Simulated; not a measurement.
# IrNa2Br6, a composed functional: a self-consistent calculation at fixed positions

Program: an electronic-structure code (development build), plane waves with its own PAW datasets. The cell is a known structure type with other elements put in, then strained and with its atoms displaced. It was generated, and needn't be a real material.

## Input

Lengths are in Å, energies in eV and positions fractional. Keys for the starting density, mixing and convergence are left out.

```yaml
crystal:
  lattice:
    - [0.00587, 4.935824, 5.060955]
    - [4.986094, -0.059138, 5.125963]
    - [4.990605, 5.005344, -0.06365]
  atoms:
    - { symbol: Ir, position: [0.972951, 0.012375, 0.011879] }
    - { symbol: Na, position: [0.253343, 0.234533, 0.247584] }
    - { symbol: Na, position: [0.752543, 0.761781, 0.727542] }
    - { symbol: Br, position: [0.769248, 0.229363, 0.236366] }
    - { symbol: Br, position: [0.23585, 0.756694, 0.254254] }
    - { symbol: Br, position: [0.234039, 0.775144, 0.749336] }
    - { symbol: Br, position: [0.779187, 0.241926, 0.76845] }
    - { symbol: Br, position: [0.228508, 0.22687, 0.759724] }
    - { symbol: Br, position: [0.759183, 0.744365, 0.230688] }
kpoints:
  mp_grid: { grid: [2, 2, 2], shift: [0, 0, 0] }
magnetization:
  spin_polarized: false
scf:
  occupations: { method: gaussian, width: 0.0311 }
hamiltonian:
  pseudopotentials: { kind: paw }
  xc:
    exchange: hjs_pbesol
    correlation: pbesol
    exx: { coeff: 0.229, omega: 0.297 }
basis:
  ecutwfc: 420
```

## Result

The hybrid ran on the mesh above. Its free energy and density were then corrected to a 3×3×3 mesh, by adding the change that a PBEsol run showed between the two meshes.

- Free energy: -31297.0824 eV per cell, -3477.4536 eV per atom (its zero depends on the PAW datasets)
- Valence electrons: 77
- k-points at the start of the run: 8
- Spin: not polarised

Electrons near each atom are the smooth valence density's integral over a sphere (radii in Å: Ir 1.40, Na 1.40, Br 1.40). The spheres may overlap, only waves up to 11 Å⁻¹ are summed, and the values aren't ionic charges.

| Atom | Electrons |
|---|---|
| Ir 1 | 16.44 |
| Na 2 | 8.06 |
| Na 3 | 8.06 |
| Br 4 | 6.36 |
| Br 5 | 6.11 |
| Br 6 | 6.12 |
| Br 7 | 6.39 |
| Br 8 | 6.16 |
| Br 9 | 6.11 |

Long-wave Fourier components of the smooth valence density, as its integral over the cell times exp(-iG·r), in electrons:

| h k l | d, Å | Re | Im |
|---|---|---|---|
| 0 0 1 | 5.867 | 15.4 | -1.12 |
| 0 1 0 | 5.860 | 18.5 | -0.93 |
| 1 1 1 | 5.770 | 17.0 | 0.19 |
| 1 0 0 | 5.761 | 18.0 | 2.27 |
| 1 1 0 | 5.124 | 8.83 | -0.63 |
| 1 0 1 | 4.999 | 8.64 | 2.63 |
| 0 1 1 | 4.985 | 8.51 | -3.24 |
| 0 1 -1 | 3.624 | 17.7 | -2.44 |
| 1 2 1 | 3.574 | 18.0 | -2.23 |
| 1 0 -1 | 3.573 | 17.5 | 1.97 |
| 1 1 2 | 3.534 | 17.7 | 3.66 |
| 2 1 1 | 3.534 | 18.1 | 2.64 |
| 1 -1 0 | 3.526 | 17.7 | 2.35 |
| 1 1 -1 | 3.097 | 10.4 | 1.37 |

This state isn't known to be the ground state.
